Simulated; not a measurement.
# TaNaO3Dy2Au2, r2SCAN: a self-consistent calculation at fixed positions

Program: an electronic-structure code (development build), plane waves with its own PAW datasets. The cell is a stack of two films. It was generated, and needn't be a real material.

## Input

Lengths are in Å, energies in eV and positions fractional. Keys for the starting density, mixing and convergence are left out.

```yaml
crystal:
  lattice:
    - [3.74422, 0.057872, -0.008469]
    - [0.057872, 3.700935, -0.044152]
    - [-0.025634, -0.133637, 11.718964]
  atoms:
    - { symbol: Ta, position: [0.689722, 0.598143, 0.09215] }
    - { symbol: Na, position: [0.180643, 0.080432, 0.284474] }
    - { symbol: O, position: [0.174184, 0.558148, 0.105793] }
    - { symbol: O, position: [0.673811, 0.078498, 0.09636] }
    - { symbol: O, position: [0.667626, 0.586332, 0.282882] }
    - { symbol: Dy, position: [0.966966, 0.054241, 0.639498] }
    - { symbol: Dy, position: [0.972874, 0.069929, 0.932823] }
    - { symbol: Au, position: [0.498638, 0.550401, 0.503997] }
    - { symbol: Au, position: [0.50429, 0.548098, 0.781955] }
kpoints:
  mp_grid: { grid: [5, 5, 2], shift: [0.0, 0.0, 0.0] }
magnetization:
  spin_polarized: false
scf:
  occupations: { method: fermi_dirac }
  lower_state_search: standard
hamiltonian:
  pseudopotentials: { kind: paw }
  xc: r2scan
basis:
  ecutwfc: 500
```

## Result

- Free energy: -60697.5695 eV per cell, -6744.1744 eV per atom (its zero depends on the PAW datasets)
- Energy extrapolated to zero smearing: -60697.2308 eV per cell
- Valence electrons: 118
- k-points at the start of the run: 26
- Spin: not polarised

Electrons near each atom are the smooth valence density's integral over a sphere (radii in Å: Ta 1.40, Na 1.40, O 0.95, Dy 1.40, Au 1.40). The spheres may overlap, only waves up to 11 Å⁻¹ are summed, and the values aren't ionic charges.

| Atom | Electrons |
|---|---|
| Ta 1 | 12.56 |
| Na 2 | 8.21 |
| O 3 | 5.92 |
| O 4 | 6.03 |
| O 5 | 5.51 |
| Dy 6 | 17.82 |
| Dy 7 | 18.04 |
| Au 8 | 17.80 |
| Au 9 | 17.91 |

Long-wave Fourier components of the smooth valence density, as its integral over the cell times exp(-iG·r), in electrons:

| h k l | d, Å | Re | Im |
|---|---|---|---|
| 0 0 1 | 11.716 | 7.21 | 13.0 |
| 0 0 2 | 5.858 | 4.42 | -12.9 |
| 0 0 3 | 3.905 | -1.97 | 3.26 |
| 1 0 0 | 3.743 | -1.77 | 11.2 |
| 0 1 0 | 3.699 | -4.61 | 0.67 |
| 1 0 -1 | 3.569 | 14.0 | 3.65 |
| 1 0 1 | 3.561 | 10.1 | 11.0 |
| 0 1 -1 | 3.551 | 4.10 | -6.81 |
| 0 1 1 | 3.504 | 10.8 | 1.95 |
| 0 1 -2 | 3.161 | -1.12 | 0.41 |
| 1 0 -2 | 3.160 | -3.86 | 10.1 |
| 1 0 2 | 3.148 | 11.0 | 1.12 |
| 0 1 2 | 3.095 | 3.26 | -1.25 |
| 0 0 4 | 2.929 | 2.25 | -10.8 |

This state isn't known to be the ground state.
